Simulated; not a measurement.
# Ir4Se8, r2SCAN with spin-orbit coupling: a self-consistent calculation at fixed positions

Program: an electronic-structure code (development build), plane waves with its own PAW datasets. The cell is a known structure type with other elements put in, then strained and with its atoms displaced. It was generated, and needn't be a real material.

## Input

Lengths are in Å, energies in eV and positions fractional. Keys for the starting density, mixing and convergence are left out.

```yaml
crystal:
  lattice:
    - [5.902227, 0.061618, 0.004764]
    - [0.061618, 6.276119, 0.034456]
    - [0.004764, 0.034456, 6.054271]
  atoms:
    - { symbol: Ir, position: [0.014505, 0.01212, 0.02636] }
    - { symbol: Ir, position: [0.524872, 0.014893, 0.500329] }
    - { symbol: Ir, position: [0.497768, 0.502388, 0.989475] }
    - { symbol: Ir, position: [0.986927, 0.516863, 0.500089] }
    - { symbol: Se, position: [0.389324, 0.339654, 0.360261] }
    - { symbol: Se, position: [0.131536, 0.616467, 0.869172] }
    - { symbol: Se, position: [0.948662, 0.076842, 0.617109] }
    - { symbol: Se, position: [0.661015, 0.873791, 0.136756] }
    - { symbol: Se, position: [0.65308, 0.582544, 0.631845] }
    - { symbol: Se, position: [0.879774, 0.354601, 0.112598] }
    - { symbol: Se, position: [0.089659, 0.910005, 0.380605] }
    - { symbol: Se, position: [0.411788, 0.111676, 0.876988] }
kpoints:
  mp_grid: { grid: [3, 3, 3], shift: [0.0, 0.0, 0.0] }
magnetization:
  noncollinear: true
  spin_orbit: true
scf:
  occupations: { method: gaussian, width: 0.0571 }
hamiltonian:
  pseudopotentials: { kind: paw_fr }
  xc: r2scan
basis:
  ecutwfc: 500
```

## Result

- Free energy: -91492.2753 eV per cell, -7624.3563 eV per atom (its zero depends on the PAW datasets)
- Energy extrapolated to zero smearing: -91492.2700 eV per cell
- Valence electrons: 196
- k-points at the start of the run: 14
- Spin: spinor wavefunctions, with every site's spin moment under 0.01 μB

Electrons near each atom are the smooth valence density's integral over a sphere (radii in Å: Ir 1.40, Se 1.40). The spheres may overlap, only waves up to 11 Å⁻¹ are summed, and the values aren't ionic charges.

| Atom | Electrons |
|---|---|
| Ir 1 | 16.33 |
| Ir 2 | 16.04 |
| Ir 3 | 16.12 |
| Ir 4 | 16.16 |
| Se 5 | 15.22 |
| Se 6 | 15.20 |
| Se 7 | 15.70 |
| Se 8 | 15.24 |
| Se 9 | 15.50 |
| Se 10 | 15.25 |
| Se 11 | 15.89 |
| Se 12 | 15.15 |

Long-wave Fourier components of the smooth valence density, as its integral over the cell times exp(-iG·r), in electrons:

| h k l | d, Å | Re | Im |
|---|---|---|---|
| 0 1 0 | 6.275 | 6.19 | -5.55 |
| 0 0 1 | 6.054 | 0.02 | -1.71 |
| 1 0 0 | 5.901 | 6.78 | 5.28 |
| 0 1 1 | 4.381 | -9.03 | -8.40 |
| 1 1 0 | 4.343 | 1.01 | 4.03 |
| 0 1 -1 | 4.333 | 0.58 | 6.85 |
| 1 -1 0 | 4.256 | 12.0 | -9.71 |
| 1 0 1 | 4.229 | -1.28 | -3.93 |
| 1 0 -1 | 4.223 | -9.11 | 0.43 |
| 1 1 1 | 3.544 | 15.9 | -0.72 |
| 1 1 -1 | 3.514 | 9.56 | -1.40 |
| 1 -1 -1 | 3.493 | -1.70 | 16.0 |
| 1 -1 1 | 3.471 | 7.82 | 4.87 |
| 0 2 0 | 3.137 | 52.9 | -4.83 |

This state isn't known to be the ground state.
